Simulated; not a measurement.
# K4ZnAs2, r2SCAN: a self-consistent calculation at fixed positions

Program: an electronic-structure code (development build), plane waves with its own PAW datasets. The cell is strained, with displaced atoms. It was generated, and needn't be a real material.

## Input

Lengths are in Å, energies in eV and positions fractional. Keys for the starting density, mixing and convergence are left out.

```yaml
crystal:
  lattice:
    - [5.752836, 0.067623, 0.117159]
    - [2.93459, 4.985931, 0.078254]
    - [3.078189, 1.719892, 9.165357]
  atoms:
    - { symbol: K, position: [0.801466, 0.798284, 0.629783] }
    - { symbol: K, position: [0.201235, 0.20115, 0.386832] }
    - { symbol: K, position: [0.623865, 0.645233, 0.143129] }
    - { symbol: K, position: [0.365623, 0.397207, 0.853374] }
    - { symbol: Zn, position: [0.965229, 0.023891, 0.006839] }
    - { symbol: As, position: [0.925651, 0.903693, 0.271857] }
    - { symbol: As, position: [0.069794, 0.093605, 0.734177] }
kpoints:
  mp_grid: { grid: [4, 4, 2], shift: [0.0, 0.5, 0.0] }
magnetization:
  spin_polarized: false
scf:
  occupations: { method: fermi_dirac }
  lower_state_search: "off"
hamiltonian:
  pseudopotentials: { kind: paw }
  xc: r2scan
basis:
  ecutwfc: 500
```

## Result

- Free energy: -19228.5281 eV per cell, -2746.9326 eV per atom (its zero depends on the PAW datasets)
- Energy extrapolated to zero smearing: -19228.5278 eV per cell
- Valence electrons: 78
- k-points at the start of the run: 16
- Spin: not polarised

Electrons near each atom are the smooth valence density's integral over a sphere (radii in Å: K 1.40, Zn 1.40, As 1.40). The spheres may overlap, only waves up to 11 Å⁻¹ are summed, and the values aren't ionic charges.

| Atom | Electrons |
|---|---|
| K 1 | 7.84 |
| K 2 | 7.84 |
| K 3 | 7.82 |
| K 4 | 7.83 |
| Zn 5 | 11.17 |
| As 6 | 13.99 |
| As 7 | 13.98 |

Long-wave Fourier components of the smooth valence density, as its integral over the cell times exp(-iG·r), in electrons:

| h k l | d, Å | Re | Im |
|---|---|---|---|
| 0 0 1 | 9.094 | 6.21 | 0.30 |
| 1 1 1 | 4.974 | 22.8 | 1.19 |
| 0 1 0 | 4.865 | 26.0 | -0.07 |
| 1 0 0 | 4.818 | 28.0 | 2.22 |
| 1 0 1 | 4.676 | 8.54 | 2.52 |
| 0 1 1 | 4.665 | 11.5 | -1.64 |
| 1 1 0 | 4.655 | 11.6 | 1.07 |
| 0 0 2 | 4.547 | -17.5 | -0.06 |
| 1 1 2 | 4.121 | -12.2 | 0.27 |
| 0 1 -1 | 3.993 | -12.8 | 0.63 |
| 1 0 -1 | 3.934 | -10.4 | 1.96 |
| 1 0 2 | 3.712 | 8.53 | 1.04 |
| 0 1 2 | 3.680 | 9.07 | -3.81 |
| 1 1 -1 | 3.626 | 8.96 | -0.32 |

This state isn't known to be the ground state.
